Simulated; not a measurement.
# Si4Ag4Sr2, a composed functional: a self-consistent calculation at fixed positions

Program: an electronic-structure code (development build), plane waves with its own PAW datasets. The cell is strained, with displaced atoms. It was generated, and needn't be a real material.

## Input

Lengths are in Å, energies in eV and positions fractional. Keys for the starting density, mixing and convergence are left out.

```yaml
crystal:
  lattice:
    - [-2.453945, 6.69138, 5.287301]
    - [4.483188, -0.148639, 0.008866]
    - [2.156668, 2.042898, -5.176376]
  atoms:
    - { symbol: Si, position: [0.19015, 0.411225, 0.411456] }
    - { symbol: Si, position: [0.67805, 0.370874, 0.902071] }
    - { symbol: Si, position: [0.284192, 0.563735, 0.051981] }
    - { symbol: Si, position: [0.809055, 0.626563, 0.583666] }
    - { symbol: Ag, position: [0.389767, 0.276091, 0.869373] }
    - { symbol: Ag, position: [0.867177, 0.254253, 0.379124] }
    - { symbol: Ag, position: [0.127584, 0.735263, 0.644279] }
    - { symbol: Ag, position: [0.627487, 0.721722, 0.135847] }
    - { symbol: Sr, position: [0.971568, 0.003627, 0.982491] }
    - { symbol: Sr, position: [0.522076, 0.024544, 0.497793] }
kpoints:
  mp_grid: { grid: [3, 5, 4], shift: [0.5, 0.5, 0.5] }
magnetization:
  spin_polarized: false
scf:
  occupations: { method: fermi_dirac, width: 0.1162 }
  lower_state_search: "off"
hamiltonian:
  pseudopotentials: { kind: paw }
  xc: { exchange: { rpw86: 0.87, slater: 0.13 }, correlation: pbe }
basis:
  ecutwfc: 420
```

## Result

- Free energy: -40107.4281 eV per cell, -4010.7428 eV per atom (its zero depends on the PAW datasets)
- Energy extrapolated to zero smearing: -40107.3502 eV per cell
- Valence electrons: 112
- k-points at the start of the run: 30
- Spin: not polarised

Electrons near each atom are the smooth valence density's integral over a sphere (radii in Å: Si 1.40, Ag 1.40, Sr 1.40). The spheres may overlap, only waves up to 11 Å⁻¹ are summed, and the values aren't ionic charges.

| Atom | Electrons |
|---|---|
| Si 1 | 3.27 |
| Si 2 | 3.48 |
| Si 3 | 3.46 |
| Si 4 | 3.47 |
| Ag 5 | 18.24 |
| Ag 6 | 18.19 |
| Ag 7 | 18.25 |
| Ag 8 | 18.19 |
| Sr 9 | 8.09 |
| Sr 10 | 8.09 |

Long-wave Fourier components of the smooth valence density, as its integral over the cell times exp(-iG·r), in electrons:

| h k l | d, Å | Re | Im |
|---|---|---|---|
| 1 0 0 | 8.116 | -1.54 | 4.34 |
| 0 0 1 | 5.364 | 0.05 | 2.63 |
| 1 0 -1 | 5.207 | -48.9 | -2.37 |
| 0 1 0 | 4.120 | -1.01 | -1.54 |
| 1 -1 -1 | 4.104 | 10.4 | 0.88 |
| 2 0 0 | 4.058 | 6.04 | -0.61 |
| 1 -1 0 | 4.012 | 0.69 | 0.30 |
| 1 0 1 | 3.985 | 8.82 | 0.01 |
| 0 1 1 | 3.801 | -2.67 | 1.28 |
| 2 0 -1 | 3.797 | 2.94 | -1.53 |
| 2 -1 -1 | 3.538 | 0.65 | 5.16 |
| 1 1 0 | 3.408 | 3.81 | 5.04 |
| 2 -1 0 | 3.233 | -37.7 | 4.74 |
| 1 1 1 | 3.023 | -37.4 | 2.96 |

This state isn't known to be the ground state.
